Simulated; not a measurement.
# ThS2, PBE: a self-consistent calculation at fixed positions

Program: an electronic-structure code (development build), plane waves with its own PAW datasets. The cell is a known structure type with other elements put in, then strained and with its atoms displaced. It was generated, and needn't be a real material.

## Input

Lengths are in Å, energies in eV and positions fractional. Keys for the starting density, mixing and convergence are left out.

```yaml
crystal:
  lattice:
    - [-0.059226, 4.484407, 0.003218]
    - [4.522354, -0.059226, 0.076015]
    - [2.139172, 2.208679, -5.370978]
  atoms:
    - { symbol: Th, position: [0.074839, 0.004101, 0.955894] }
    - { symbol: S, position: [0.793928, 0.214624, 0.539649] }
    - { symbol: S, position: [0.233381, 0.732405, 0.507838] }
kpoints:
  mp_grid: { grid: [4, 4, 4], shift: [0.5, 0.0, 0.5] }
magnetization:
  spin_polarized: false
scf:
  occupations: { method: fermi_dirac }
  lower_state_search: "off"
hamiltonian:
  pseudopotentials: { kind: paw }
  xc: pbe
basis:
  ecutwfc: 420
```

## Result

- Free energy: -15037.6872 eV per cell, -5012.5624 eV per atom (its zero depends on the PAW datasets)
- Energy extrapolated to zero smearing: -15037.6052 eV per cell
- Valence electrons: 24
- k-points at the start of the run: 32
- Spin: not polarised

Electrons near each atom are the smooth valence density's integral over a sphere (radii in Å: Th 1.40, S 1.32). The spheres may overlap, only waves up to 11 Å⁻¹ are summed, and the values aren't ionic charges.

| Atom | Electrons |
|---|---|
| Th 1 | 8.29 |
| S 2 | 5.01 |
| S 3 | 4.99 |

Long-wave Fourier components of the smooth valence density, as its integral over the cell times exp(-iG·r), in electrons:

| h k l | d, Å | Re | Im |
|---|---|---|---|
| 0 0 1 | 5.408 | -1.84 | 3.68 |
| 0 1 0 | 4.221 | 6.69 | -0.11 |
| 1 0 0 | 4.145 | 6.87 | -2.93 |
| 1 0 1 | 4.138 | 3.84 | -0.61 |
| 0 1 1 | 4.120 | 6.22 | 1.55 |
| 1 -1 0 | 3.225 | -1.54 | -0.47 |
| 1 1 1 | 3.142 | -1.39 | -0.53 |
| 0 1 -1 | 2.866 | 2.60 | -1.32 |
| 1 0 -1 | 2.812 | 2.14 | -2.33 |
| 1 0 2 | 2.807 | 4.90 | -0.34 |
| 1 -1 1 | 2.798 | 7.08 | -2.21 |
| 0 1 2 | 2.773 | 2.13 | 1.75 |
| 1 1 0 | 2.747 | 7.11 | -1.15 |
| 1 -1 -1 | 2.743 | 6.57 | -2.49 |

This state isn't known to be the ground state.
